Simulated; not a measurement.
# Sr15O16, r2SCAN: a self-consistent calculation at fixed positions

Program: an electronic-structure code (development build), plane waves with its own PAW datasets. The cell is a crystal's, with a point defect. It was generated, and needn't be a real material.

## Input

Lengths are in Å, energies in eV and positions fractional. Keys for the starting density, mixing and convergence are left out.

```yaml
crystal:
  lattice:
    - [-5.2078107, 5.2078107, 5.2078107]
    - [5.2078107, -5.2078107, 5.2078107]
    - [5.2078107, 5.2078107, -5.2078107]
  atoms:
    - { symbol: Sr, position: [0.0, 0.25, 0.75] }
    - { symbol: Sr, position: [0.0, 0.5, 0.5] }
    - { symbol: Sr, position: [0.0, 0.75, 0.25] }
    - { symbol: Sr, position: [0.25, 0.0, 0.75] }
    - { symbol: Sr, position: [0.25, 0.25, 0.5] }
    - { symbol: Sr, position: [0.25, 0.5, 0.25] }
    - { symbol: Sr, position: [0.25, 0.75, 0.0] }
    - { symbol: Sr, position: [0.5, 0.0, 0.5] }
    - { symbol: Sr, position: [0.5, 0.25, 0.25] }
    - { symbol: Sr, position: [0.5, 0.5, 0.0] }
    - { symbol: Sr, position: [0.5, 0.75, 0.75] }
    - { symbol: Sr, position: [0.75, 0.0, 0.25] }
    - { symbol: Sr, position: [0.75, 0.25, 0.0] }
    - { symbol: Sr, position: [0.75, 0.5, 0.75] }
    - { symbol: Sr, position: [0.75, 0.75, 0.5] }
    - { symbol: O, position: [0.5, 0.5, 0.5] }
    - { symbol: O, position: [0.5, 0.75, 0.25] }
    - { symbol: O, position: [0.5, 0.0, 0.0] }
    - { symbol: O, position: [0.5, 0.25, 0.75] }
    - { symbol: O, position: [0.75, 0.5, 0.25] }
    - { symbol: O, position: [0.739415374, 0.739415374, 0.0], spin: 0.1667 }
    - { symbol: O, position: [0.739415374, 0.0, 0.739415374], spin: 0.1667 }
    - { symbol: O, position: [0.75, 0.25, 0.5] }
    - { symbol: O, position: [0.0, 0.5, 0.0] }
    - { symbol: O, position: [0.0, 0.739415374, 0.739415374], spin: 0.1667 }
    - { symbol: O, position: [0.0, 0.0, 0.5] }
    - { symbol: O, position: [0.0, 0.260584626, 0.260584626], spin: 0.1667 }
    - { symbol: O, position: [0.25, 0.5, 0.75] }
    - { symbol: O, position: [0.25, 0.75, 0.5] }
    - { symbol: O, position: [0.260584626, 0.0, 0.260584626], spin: 0.1667 }
    - { symbol: O, position: [0.260584626, 0.260584626, 0.0], spin: 0.1667 }
kpoints:
  mp_grid: { grid: [3, 3, 3], shift: [0.5, 0.5, 0.5] }
magnetization:
  spin_polarized: true
scf:
  occupations: { method: fermi_dirac }
hamiltonian:
  pseudopotentials: { kind: paw }
  xc: r2scan
basis:
  ecutwfc: 500
total_charge: -1
```

## Result

- Free energy: -62462.5063 eV per cell, -2014.9196 eV per atom (its zero depends on the PAW datasets)
- Energy extrapolated to zero smearing: -62462.4206 eV per cell
- Valence electrons: 247
- k-points at the start of the run: 4
- Spin: collinear

Electrons near each atom are the smooth valence density's integral over a sphere (radii in Å: Sr 1.40, O 0.95). The spheres may overlap, only waves up to 11 Å⁻¹ are summed, and the values aren't ionic charges. The spin moments are the program's own, from other spheres that don't overlap.

| Atom | Electrons | Spin moment, μB |
|---|---|---|
| Sr 1 | 8.11 | 0.00 |
| Sr 2 | 8.16 | 0.01 |
| Sr 3 | 8.11 | 0.00 |
| Sr 4 | 8.11 | 0.00 |
| Sr 5 | 8.11 | 0.00 |
| Sr 6 | 8.11 | 0.00 |
| Sr 7 | 8.11 | 0.00 |
| Sr 8 | 8.16 | 0.01 |
| Sr 9 | 8.11 | 0.00 |
| Sr 10 | 8.16 | 0.01 |
| Sr 11 | 8.11 | 0.00 |
| Sr 12 | 8.11 | 0.00 |
| Sr 13 | 8.11 | 0.00 |
| Sr 14 | 8.11 | 0.00 |
| Sr 15 | 8.11 | 0.00 |
| O 16 | 5.66 | 0.00 |
| O 17 | 5.65 | 0.00 |
| O 18 | 5.66 | 0.00 |
| O 19 | 5.65 | 0.00 |
| O 20 | 5.65 | 0.00 |
| O 21 | 5.60 | 0.16 |
| O 22 | 5.60 | 0.16 |
| O 23 | 5.65 | 0.00 |
| O 24 | 5.66 | 0.00 |
| O 25 | 5.60 | 0.16 |
| O 26 | 5.66 | 0.00 |
| O 27 | 5.60 | 0.16 |
| O 28 | 5.65 | 0.00 |
| O 29 | 5.65 | 0.00 |
| O 30 | 5.60 | 0.16 |
| O 31 | 5.60 | 0.16 |

Long-wave Fourier components of the smooth valence density, as its integral over the cell times exp(-iG·r), in electrons:

| h k l | d, Å | Re | Im |
|---|---|---|---|
| 0 0 1 | 7.365 | -9.95 | 0.00 |
| 0 1 0 | 7.365 | -9.95 | 0.00 |
| 0 1 -1 | 7.365 | -9.95 | 0.00 |
| 1 0 0 | 7.365 | -9.95 | 0.00 |
| 1 0 -1 | 7.365 | -9.95 | 0.00 |
| 1 -1 0 | 7.365 | -9.95 | 0.00 |
| 1 1 -1 | 5.208 | -7.06 | 0.00 |
| 1 -1 1 | 5.208 | -7.06 | 0.00 |
| 1 -1 -1 | 5.208 | -7.06 | 0.00 |
| 0 1 1 | 4.252 | -7.74 | 0.00 |
| 0 1 -2 | 4.252 | -7.74 | 0.00 |
| 0 2 -1 | 4.252 | -7.74 | 0.00 |
| 1 0 1 | 4.252 | -7.74 | 0.00 |
| 1 0 -2 | 4.252 | -7.74 | 0.00 |

This state isn't known to be the ground state.
